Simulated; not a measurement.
# WF, HSE06: a self-consistent calculation at fixed positions

Program: an electronic-structure code (development build), plane waves with its own PAW datasets. The cell is a known structure type with other elements put in, at an estimated volume. It was generated, and needn't be a real material.

## Input

Lengths are in Å, energies in eV and positions fractional. Keys for the starting density, mixing and convergence are left out.

```yaml
crystal:
  lattice:
    - [3.05789187, 0.0, 0.0]
    - [-1.52894543, 2.64821427, 0.0]
    - [0.0, 0.0, 2.9924724]
  atoms:
    - { symbol: W, position: [0.0, 0.0, 0.0], spin: 1.0 }
    - { symbol: F, position: [0.6667, 0.3333, 0.5], spin: 0.0 }
kpoints:
  mp_grid: { grid: [4, 4, 4], shift: [0, 0, 0] }
magnetization:
  spin_polarized: true
scf:
  occupations: { method: gaussian, width: 0.0469 }
hamiltonian:
  pseudopotentials: { kind: paw }
  xc: hse06
basis:
  ecutwfc: 420
```

## Result

The hybrid ran on the mesh above. Its density was then corrected to a 7×7×6 mesh, by adding the change that a PBE run showed between the two meshes.

- Free energy: -11188.4094 eV per cell, -5594.2047 eV per atom (its zero depends on the PAW datasets)
- Energy extrapolated to zero smearing: -11188.4094 eV per cell
- Valence electrons: 21
- Spin: collinear
- Total spin moment of the cell: about 0.0 μB

Electrons near each atom are the smooth valence density's integral over a sphere (radii in Å: W 1.40, F 0.96). The spheres may overlap, only waves up to 11 Å⁻¹ are summed, and the values aren't ionic charges. The spin moments are the program's own, from other spheres that don't overlap.

| Atom | Electrons | Spin moment, μB |
|---|---|---|
| W 1 | 12.29 | -0.02 |
| F 2 | 6.79 | 0.00 |

Long-wave Fourier components of the smooth valence density, as its integral over the cell times exp(-iG·r), in electrons:

| h k l | d, Å | Re | Im |
|---|---|---|---|
| 0 0 1 | 2.993 | 1.99 | 0.00 |
| 0 1 0 | 2.648 | 3.72 | -4.21 |
| 1 0 0 | 2.648 | 3.72 | 4.21 |
| 1 -1 0 | 2.648 | 3.72 | -4.21 |
| 0 1 1 | 1.983 | 5.75 | 3.44 |
| 0 1 -1 | 1.983 | 5.75 | 3.44 |
| 1 0 1 | 1.983 | 5.75 | -3.44 |
| 1 0 -1 | 1.983 | 5.75 | -3.44 |
| 1 -1 1 | 1.983 | 5.75 | 3.44 |
| 1 -1 -1 | 1.983 | 5.75 | 3.44 |
| 1 1 0 | 1.529 | 4.81 | 0.00 |
| 1 -2 0 | 1.529 | 4.81 | 0.00 |
| 2 -1 0 | 1.529 | 4.81 | 0.00 |
| 0 0 2 | 1.496 | 4.77 | 0.00 |

This state isn't known to be the ground state.
